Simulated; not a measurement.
# Fe2O4Ag2, PBE: a self-consistent calculation at fixed positions

Program: an electronic-structure code (development build), plane waves with its own PAW datasets. The cell matches entry 2105341 of the Crystallography Open Database, at 0.981 times its volume per atom.

## Input

Lengths are in Å, energies in eV and positions fractional. Keys for the starting density, mixing and convergence are left out.

```yaml
crystal:
  lattice:
    - [3.01961252, 0.0, 0.0]
    - [-1.50980626, 2.61505996, 0.0]
    - [0.0, 0.0, 12.31592538]
  atoms:
    - { symbol: Fe, position: [0.0, 0.0, 0.0] }
    - { symbol: Fe, position: [0.0, 0.0, 0.5] }
    - { symbol: O, position: [0.3333, 0.6667, 0.0833] }
    - { symbol: O, position: [0.6666, 0.3333, 0.5833] }
    - { symbol: O, position: [0.3333, 0.6667, 0.4167] }
    - { symbol: O, position: [0.6667, 0.3334, 0.9167] }
    - { symbol: Ag, position: [0.3333, 0.6667, 0.25] }
    - { symbol: Ag, position: [0.6666, 0.3333, 0.75] }
kpoints:
  mp_grid: { grid: [7, 7, 2], shift: [0.0, 0.0, 0.0] }
magnetization:
  spin_polarized: true
scf:
  occupations: { method: gaussian, width: 0.0438 }
hamiltonian:
  pseudopotentials: { kind: paw }
  xc: pbe
basis:
  ecutwfc: 420
```

## Result

- Free energy: -26407.9930 eV per cell, -3300.9991 eV per atom (its zero depends on the PAW datasets)
- Energy extrapolated to zero smearing: -26407.9892 eV per cell
- Valence electrons: 94
- k-points at the start of the run: 50
- Spin: collinear
- Total spin moment of the cell: about 0.0 μB

Electrons near each atom are the smooth valence density's integral over a sphere (radii in Å: Fe 1.40, O 0.95, Ag 1.40). The spheres may overlap, only waves up to 11 Å⁻¹ are summed, and the values aren't ionic charges. The spin moments are the program's own, from other spheres that don't overlap.

| Atom | Electrons | Spin moment, μB |
|---|---|---|
| Fe 1 | 15.91 | -3.37 |
| Fe 2 | 15.91 | 3.37 |
| O 3 | 5.69 | -0.19 |
| O 4 | 5.69 | 0.19 |
| O 5 | 5.69 | 0.19 |
| O 6 | 5.69 | -0.19 |
| Ag 7 | 18.17 | 0.00 |
| Ag 8 | 18.17 | 0.00 |

Long-wave Fourier components of the smooth valence density, as its integral over the cell times exp(-iG·r), in electrons:

| h k l | d, Å | Re | Im |
|---|---|---|---|
| 0 0 2 | 6.158 | 6.05 | 0.00 |
| 0 0 4 | 3.079 | 39.5 | 0.00 |
| 1 0 0 | 2.615 | 1.38 | 0.00 |
| 1 -1 0 | 2.615 | 1.38 | -0.01 |
| 0 1 0 | 2.615 | 1.39 | 0.00 |
| 1 0 1 | 2.558 | -25.9 | -0.01 |
| 1 0 -1 | 2.558 | 25.9 | 0.01 |
| 1 -1 1 | 2.558 | 25.9 | 0.01 |
| 1 -1 -1 | 2.558 | -25.9 | -0.01 |
| 0 1 1 | 2.558 | 25.9 | 0.00 |
| 0 1 -1 | 2.558 | -25.9 | 0.00 |
| 1 0 2 | 2.407 | 26.2 | 0.00 |
| 1 0 -2 | 2.407 | 26.2 | 0.00 |
| 1 -1 2 | 2.407 | 26.2 | 0.00 |

This state isn't known to be the ground state.
